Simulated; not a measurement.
# TmN, PBE: a self-consistent calculation at fixed positions

Program: an electronic-structure code (development build), plane waves with its own PAW datasets. The cell is a known structure type with other elements put in, at an estimated volume. It was generated, and needn't be a real material.

## Input

Lengths are in Å, energies in eV and positions fractional. Keys for the starting density, mixing and convergence are left out.

```yaml
crystal:
  lattice:
    - [0.0, 2.347208, 2.347208]
    - [2.347208, 0.0, 2.347208]
    - [2.347208, 2.347208, 0.0]
  atoms:
    - { symbol: Tm, position: [0.0, 0.0, 0.0] }
    - { symbol: "N", position: [0.5, 0.5, 0.5] }
kpoints:
  mp_grid: { grid: [7, 7, 7], shift: [0.0, 0.0, 0.0] }
magnetization:
  spin_polarized: false
scf:
  occupations: { method: fermi_dirac }
  lower_state_search: "off"
hamiltonian:
  pseudopotentials: { kind: paw }
  xc: pbe
basis:
  ecutwfc: 420
```

## Result

- Free energy: -13297.8388 eV per cell, -6648.9194 eV per atom (its zero depends on the PAW datasets)
- Energy extrapolated to zero smearing: -13297.6888 eV per cell
- Valence electrons: 28
- k-points at the start of the run: 20
- Spin: not polarised

Electrons near each atom are the smooth valence density's integral over a sphere (radii in Å: Tm 1.40, N 1.02). The spheres may overlap, only waves up to 11 Å⁻¹ are summed, and the values aren't ionic charges.

| Atom | Electrons |
|---|---|
| Tm 1 | 21.15 |
| N 2 | 4.91 |

Long-wave Fourier components of the smooth valence density, as its integral over the cell times exp(-iG·r), in electrons:

| h k l | d, Å | Re | Im |
|---|---|---|---|
| 0 1 0 | 2.710 | 11.6 | 0.00 |
| 1 0 0 | 2.710 | 11.6 | 0.00 |
| 1 1 1 | 2.710 | 11.6 | 0.00 |
| 0 0 1 | 2.710 | 11.6 | 0.00 |
| 0 1 1 | 2.347 | 16.0 | 0.00 |
| 1 0 1 | 2.347 | 16.0 | 0.00 |
| 1 1 0 | 2.347 | 16.0 | 0.00 |
| 1 -1 0 | 1.660 | 10.6 | 0.00 |
| 0 1 -1 | 1.660 | 10.6 | 0.00 |
| 1 0 -1 | 1.660 | 10.6 | 0.00 |
| 1 2 1 | 1.660 | 10.6 | 0.00 |
| 2 1 1 | 1.660 | 10.6 | 0.00 |
| 1 1 2 | 1.660 | 10.6 | 0.00 |
| 0 2 1 | 1.415 | 6.54 | 0.00 |

This state isn't known to be the ground state.
